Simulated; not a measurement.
# S6Tl6B2, PBE: a self-consistent calculation at fixed positions

Program: an electronic-structure code (development build), plane waves with its own PAW datasets. The cell matches entry 1511323 of the Crystallography Open Database, at 1.040 times its volume per atom.

## Input

Lengths are in Å, energies in eV and positions fractional. Keys for the starting density, mixing and convergence are left out.

```yaml
crystal:
  lattice:
    - [5.515176, 0.0, 0.0]
    - [0.0, 9.825807, 0.0]
    - [-0.95847, 0.0, 6.709347]
  atoms:
    - { symbol: S, position: [0.6772, 0.25, 0.4384] }
    - { symbol: S, position: [0.3228, 0.75, 0.5616] }
    - { symbol: Tl, position: [0.7298, 0.5553, 0.329] }
    - { symbol: Tl, position: [0.2702, 0.0553, 0.671] }
    - { symbol: Tl, position: [0.2702, 0.4447, 0.671] }
    - { symbol: Tl, position: [0.7298, 0.9447, 0.329] }
    - { symbol: B, position: [0.396, 0.25, 0.254] }
    - { symbol: B, position: [0.604, 0.75, 0.746] }
    - { symbol: S, position: [0.2461, 0.0858, 0.1722] }
    - { symbol: S, position: [0.7539, 0.5858, 0.8278] }
    - { symbol: S, position: [0.7539, 0.9142, 0.8278] }
    - { symbol: S, position: [0.2461, 0.4142, 0.1722] }
    - { symbol: Tl, position: [0.8232, 0.25, 0.9746] }
    - { symbol: Tl, position: [0.1768, 0.75, 0.0254] }
kpoints:
  mp_grid: { grid: [4, 2, 3], shift: [0.5, 0.5, 0.0] }
magnetization:
  spin_polarized: false
scf:
  occupations: { method: fermi_dirac }
  lower_state_search: "off"
hamiltonian:
  pseudopotentials: { kind: paw }
  xc: pbe
basis:
  ecutwfc: 420
```

## Result

- Free energy: -74394.9615 eV per cell, -5313.9258 eV per atom (its zero depends on the PAW datasets)
- Energy extrapolated to zero smearing: -74394.9614 eV per cell
- Valence electrons: 120
- k-points at the start of the run: 6
- Spin: not polarised

Electrons near each atom are the smooth valence density's integral over a sphere (radii in Å: S 1.32, Tl 1.40, B 1.15). The spheres may overlap, only waves up to 11 Å⁻¹ are summed, and the values aren't ionic charges.

| Atom | Electrons |
|---|---|
| S 1 | 5.38 |
| S 2 | 5.38 |
| Tl 3 | 11.14 |
| Tl 4 | 11.14 |
| Tl 5 | 11.14 |
| Tl 6 | 11.14 |
| B 7 | 3.15 |
| B 8 | 3.15 |
| S 9 | 5.39 |
| S 10 | 5.39 |
| S 11 | 5.39 |
| S 12 | 5.39 |
| Tl 13 | 11.15 |
| Tl 14 | 11.15 |

Long-wave Fourier components of the smooth valence density, as the integral over the cell of the density times exp(-iG·r), in electrons:

| h k l | d, Å | Re | Im |
|---|---|---|---|
| 0 0 1 | 6.709 | 0.75 | 0.00 |
| 0 1 1 | 5.541 | -1.04 | 0.00 |
| 0 1 -1 | 5.541 | 1.04 | 0.00 |
| 1 0 0 | 5.460 | -3.42 | 0.00 |
| 0 2 0 | 4.913 | 5.91 | 0.00 |
| 1 1 0 | 4.772 | 0.58 | 0.00 |
| 1 -1 0 | 4.772 | -0.58 | 0.00 |
| 1 0 -1 | 4.562 | -1.49 | 0.00 |
| 1 1 -1 | 4.138 | 7.44 | 0.00 |
| 1 -1 -1 | 4.138 | -7.44 | 0.00 |
| 1 0 1 | 3.969 | 28.1 | 0.00 |
| 0 2 1 | 3.964 | -19.6 | 0.00 |
| 0 2 -1 | 3.964 | -19.6 | 0.00 |
| 1 1 1 | 3.680 | 14.3 | 0.00 |

This state isn't known to be the ground state.
